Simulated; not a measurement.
# Sm4H2N6, PBE: a self-consistent calculation at fixed positions

Program: an electronic-structure code (development build), plane waves with its own PAW datasets. The cell is a known structure type with other elements put in, then strained and with its atoms displaced. It was generated, and needn't be a real material.

## Input

Lengths are in Å, energies in eV and positions fractional. Keys for the starting density, mixing and convergence are left out.

```yaml
crystal:
  lattice:
    - [5.456348, 0.043965, 0.110386]
    - [2.492695, 5.157132, -0.108898]
    - [2.50329, 0.796643, 6.019479]
  atoms:
    - { symbol: Sm, position: [0.421586, 0.01907, 0.777955] }
    - { symbol: Sm, position: [0.64261, 0.944217, 0.192379] }
    - { symbol: Sm, position: [0.087469, 0.742199, 0.675168] }
    - { symbol: Sm, position: [0.93173, 0.300711, 0.352064] }
    - { symbol: H, position: [0.304246, 0.570614, 0.203865] }
    - { symbol: H, position: [0.659789, 0.450727, 0.808696] }
    - { symbol: "N", position: [0.138979, 0.854387, 0.233419] }
    - { symbol: "N", position: [0.896339, 0.138765, 0.749838] }
    - { symbol: "N", position: [0.306117, 0.423755, 0.015258] }
    - { symbol: "N", position: [0.677971, 0.554801, 0.026712] }
    - { symbol: "N", position: [0.359059, 0.356256, 0.433124] }
    - { symbol: "N", position: [0.613031, 0.67524, 0.568988] }
kpoints:
  mp_grid: { grid: [4, 4, 3], shift: [0.0, 0.5, 0.0] }
magnetization:
  spin_polarized: false
scf:
  occupations: { method: fermi_dirac }
  lower_state_search: "off"
hamiltonian:
  pseudopotentials: { kind: paw }
  xc: pbe
basis:
  ecutwfc: 420
```

## Result

- Free energy: -35295.9067 eV per cell, -2941.3256 eV per atom (its zero depends on the PAW datasets)
- Energy extrapolated to zero smearing: -35294.6661 eV per cell
- Valence electrons: 96
- k-points at the start of the run: 24
- Spin: not polarised

Electrons near each atom are the smooth valence density's integral over a sphere (radii in Å: Sm 1.40, H 0.66, N 1.02). The spheres may overlap, only waves up to 11 Å⁻¹ are summed, and the values aren't ionic charges.

| Atom | Electrons |
|---|---|
| Sm 1 | 13.72 |
| Sm 2 | 13.64 |
| Sm 3 | 13.84 |
| Sm 4 | 13.69 |
| H 5 | 0.51 |
| H 6 | 0.43 |
| N 7 | 4.57 |
| N 8 | 4.69 |
| N 9 | 4.47 |
| N 10 | 4.43 |
| N 11 | 4.53 |
| N 12 | 4.68 |

Long-wave Fourier components of the smooth valence density, as its integral over the cell times exp(-iG·r), in electrons:

| h k l | d, Å | Re | Im |
|---|---|---|---|
| 0 0 1 | 5.989 | -5.27 | 0.72 |
| 0 1 0 | 5.115 | 10.8 | 3.55 |
| 1 0 0 | 4.620 | -0.78 | 0.91 |
| 1 1 1 | 4.460 | -9.59 | 6.17 |
| 1 0 1 | 4.436 | 0.81 | -0.11 |
| 1 1 0 | 4.356 | -6.26 | -0.29 |
| 0 1 1 | 4.093 | -5.01 | 6.60 |
| 0 1 -1 | 3.714 | 12.7 | -2.84 |
| 1 0 -1 | 3.184 | -20.4 | 3.33 |
| 1 1 2 | 3.107 | 15.7 | -2.67 |
| 1 0 2 | 3.008 | -3.94 | 3.47 |
| 1 1 -1 | 3.003 | -2.31 | 0.92 |
| 0 0 2 | 2.994 | -18.7 | -3.97 |
| 1 -1 0 | 2.918 | -9.15 | 3.64 |

This state isn't known to be the ground state.
